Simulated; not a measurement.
# CuDy, PBEsol: a self-consistent calculation at fixed positions

Program: an electronic-structure code (development build), plane waves with its own PAW datasets. The cell matches entry 1524193 of the Crystallography Open Database, at 1.022 times its volume per atom.

## Input

Lengths are in Å, energies in eV and positions fractional. Keys for the starting density, mixing and convergence are left out.

```yaml
crystal:
  lattice:
    - [3.48471651, 0.0, 0.0]
    - [0.0, 3.48471651, 0.0]
    - [0.0, 0.0, 3.48471651]
  atoms:
    - { symbol: Cu, position: [0.0, 0.0, 0.0] }
    - { symbol: Dy, position: [0.5, 0.5, 0.5] }
kpoints:
  mp_grid: { grid: [5, 5, 5], shift: [0.0, 0.0, 0.0] }
magnetization:
  spin_polarized: false
scf:
  occupations: { method: cold, width: 0.0733 }
  lower_state_search: "off"
hamiltonian:
  pseudopotentials: { kind: paw }
  xc: pbesol
basis:
  ecutwfc: 420
```

## Result

- Free energy: -17081.5966 eV per cell, -8540.7983 eV per atom (its zero depends on the PAW datasets)
- Energy extrapolated to zero smearing: -17081.5924 eV per cell
- Valence electrons: 39
- k-points at the start of the run: 10
- Spin: not polarised

Electrons near each atom are the smooth valence density's integral over a sphere (radii in Å: Cu 1.40, Dy 1.40). The spheres may overlap, only waves up to 11 Å⁻¹ are summed, and the values aren't ionic charges.

| Atom | Electrons |
|---|---|
| Cu 1 | 18.41 |
| Dy 2 | 17.86 |

Long-wave Fourier components of the smooth valence density, as its integral over the cell times exp(-iG·r), in electrons:

| h k l | d, Å | Re | Im |
|---|---|---|---|
| 0 0 1 | 3.485 | 1.58 | 0.00 |
| 0 1 0 | 3.485 | 1.58 | 0.00 |
| 1 0 0 | 3.485 | 1.58 | 0.00 |
| 0 1 1 | 2.464 | 23.9 | 0.00 |
| 0 1 -1 | 2.464 | 23.9 | 0.00 |
| 1 0 1 | 2.464 | 23.9 | 0.00 |
| 1 0 -1 | 2.464 | 23.9 | 0.00 |
| 1 1 0 | 2.464 | 23.9 | 0.00 |
| 1 -1 0 | 2.464 | 23.9 | 0.00 |
| 1 1 1 | 2.012 | 2.54 | 0.00 |
| 1 1 -1 | 2.012 | 2.54 | 0.00 |
| 1 -1 1 | 2.012 | 2.54 | 0.00 |
| 1 -1 -1 | 2.012 | 2.54 | 0.00 |
| 0 0 2 | 1.742 | 17.2 | 0.00 |

This state isn't known to be the ground state.
